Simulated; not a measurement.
# Ba3Cd2Sb4, PBE: a self-consistent calculation at fixed positions

Program: an electronic-structure code (development build), plane waves with its own PAW datasets. The cell is a slab in vacuum. It was generated, and needn't be a real material.

## Input

Lengths are in Å, energies in eV and positions fractional. Keys for the starting density, mixing and convergence are left out.

```yaml
crystal:
  lattice:
    - [4.761405, 0.0, 0.0]
    - [0.221566, -7.836573, 0.0]
    - [0.0, 0.0, 23.35476954]
  atoms:
    - { symbol: Ba, position: [0.974145, 0.58192, 0.48071688] }
    - { symbol: Ba, position: [0.446699, 0.969347, 0.63604865] }
    - { symbol: Ba, position: [0.925855, 0.07976, 0.37477899] }
    - { symbol: Cd, position: [0.976216, 0.334305, 0.61782019] }
    - { symbol: Cd, position: [0.413703, 0.234807, 0.49251705] }
    - { symbol: Sb, position: [0.961731, 0.041148, 0.51652716] }
    - { symbol: Sb, position: [0.450044, 0.534262, 0.57607783] }
    - { symbol: Sb, position: [0.393575, 0.759315, 0.36395135] }
    - { symbol: Sb, position: [0.477294, 0.371309, 0.37135045] }
kpoints:
  mp_grid: { grid: [4, 3, 1], shift: [0.0, 0.5, 0.0] }
magnetization:
  spin_polarized: false
scf:
  occupations: { method: methfessel_paxton, width: 0.0244 }
  lower_state_search: "off"
hamiltonian:
  pseudopotentials: { kind: paw }
  xc: pbe
efield:
  axis: 3
  dipole_correction: true
  amplitude: -0.247
basis:
  ecutwfc: 420
```

## Result

- Free energy: -60298.5580 eV per cell, -6699.8398 eV per atom (its zero depends on the PAW datasets)
- Energy extrapolated to zero smearing: -60298.5578 eV per cell
- Valence electrons: 130
- k-points at the start of the run: 7
- Spin: not polarised

Electrons near each atom are the smooth valence density's integral over a sphere (radii in Å: Ba 1.40, Cd 1.40, Sb 1.40). The spheres may overlap, only waves up to 11 Å⁻¹ are summed, and the values aren't ionic charges.

| Atom | Electrons |
|---|---|
| Ba 1 | 7.38 |
| Ba 2 | 7.31 |
| Ba 3 | 7.41 |
| Cd 4 | 18.64 |
| Cd 5 | 18.75 |
| Sb 6 | 13.13 |
| Sb 7 | 13.13 |
| Sb 8 | 12.98 |
| Sb 9 | 13.07 |

Long-wave Fourier components of the smooth valence density, as its integral over the cell times exp(-iG·r), in electrons:

| h k l | d, Å | Re | Im |
|---|---|---|---|
| 0 0 1 | 23.355 | -106 | -1.81 |
| 0 0 2 | 11.677 | 48.5 | -1.38 |
| 0 1 0 | 7.837 | -8.68 | -29.9 |
| 0 0 3 | 7.785 | 4.66 | 9.41 |
| 0 1 1 | 7.429 | 15.6 | 23.6 |
| 0 1 -1 | 7.429 | -2.19 | 30.1 |
| 0 1 2 | 6.507 | -12.7 | -12.3 |
| 0 1 -2 | 6.507 | 10.8 | -25.6 |
| 0 0 4 | 5.839 | -25.5 | -16.5 |
| 0 1 3 | 5.523 | -0.78 | 1.02 |
| 0 1 -3 | 5.523 | -14.3 | 18.8 |
| 1 0 0 | 4.760 | -12.7 | -14.3 |
| 0 1 4 | 4.682 | 18.4 | 3.65 |
| 0 1 -4 | 4.682 | 13.3 | -11.8 |

This state isn't known to be the ground state.
